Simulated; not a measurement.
# Si2Ca2, r2SCAN: a self-consistent calculation at fixed positions

Program: an electronic-structure code (development build), plane waves with its own PAW datasets. The cell is strained, with displaced atoms. It was generated, and needn't be a real material.

## Input

Lengths are in Å, energies in eV and positions fractional. Keys for the starting density, mixing and convergence are left out.

```yaml
crystal:
  lattice:
    - [-3.947808, 0.004475, 0.022523]
    - [0.005253, -4.641092, 0.000872]
    - [-0.033718, 2.319521, 5.418383]
  atoms:
    - { symbol: Si, position: [0.73805, 0.08985, 0.14708] }
    - { symbol: Si, position: [0.257941, 0.937649, 0.860015] }
    - { symbol: Ca, position: [0.74986, 0.36697, 0.723985] }
    - { symbol: Ca, position: [0.260079, 0.63384, 0.281365] }
kpoints:
  mp_grid: { grid: [5, 4, 4], shift: [0.0, 0.5, 0.5] }
magnetization:
  spin_polarized: false
scf:
  occupations: { method: fermi_dirac }
  lower_state_search: "off"
hamiltonian:
  pseudopotentials: { kind: paw }
  xc: r2scan
basis:
  ecutwfc: 500
```

## Result

- Free energy: -4923.8344 eV per cell, -1230.9586 eV per atom (its zero depends on the PAW datasets)
- Energy extrapolated to zero smearing: -4923.8103 eV per cell
- Valence electrons: 28
- k-points at the start of the run: 40
- Spin: not polarised

Electrons near each atom are the smooth valence density's integral over a sphere (radii in Å: Si 1.40, Ca 1.40). The spheres may overlap, only waves up to 11 Å⁻¹ are summed, and the values aren't ionic charges.

| Atom | Electrons |
|---|---|
| Si 1 | 3.28 |
| Si 2 | 3.27 |
| Ca 3 | 8.42 |
| Ca 4 | 8.43 |

Long-wave Fourier components of the smooth valence density, as its integral over the cell times exp(-iG·r), in electrons:

| h k l | d, Å | Re | Im |
|---|---|---|---|
| 0 0 1 | 5.419 | 0.63 | -0.03 |
| 0 1 0 | 4.267 | -5.68 | -0.32 |
| 0 1 -1 | 4.266 | -4.75 | -0.39 |
| 1 0 0 | 3.948 | -0.71 | 0.01 |
| 1 0 1 | 3.208 | -9.35 | 0.53 |
| 1 0 -1 | 3.173 | 9.29 | -0.25 |
| 1 -1 1 | 2.907 | 9.54 | -0.34 |
| 1 1 0 | 2.901 | 9.14 | -0.34 |
| 1 -1 0 | 2.894 | -8.88 | 0.11 |
| 1 1 -1 | 2.888 | -9.29 | 0.20 |
| 0 1 1 | 2.851 | 9.42 | -0.22 |
| 0 1 -2 | 2.850 | 9.93 | 0.27 |
| 0 0 2 | 2.709 | -10.1 | 0.34 |
| 1 -1 2 | 2.322 | 4.24 | -0.20 |

This state isn't known to be the ground state.
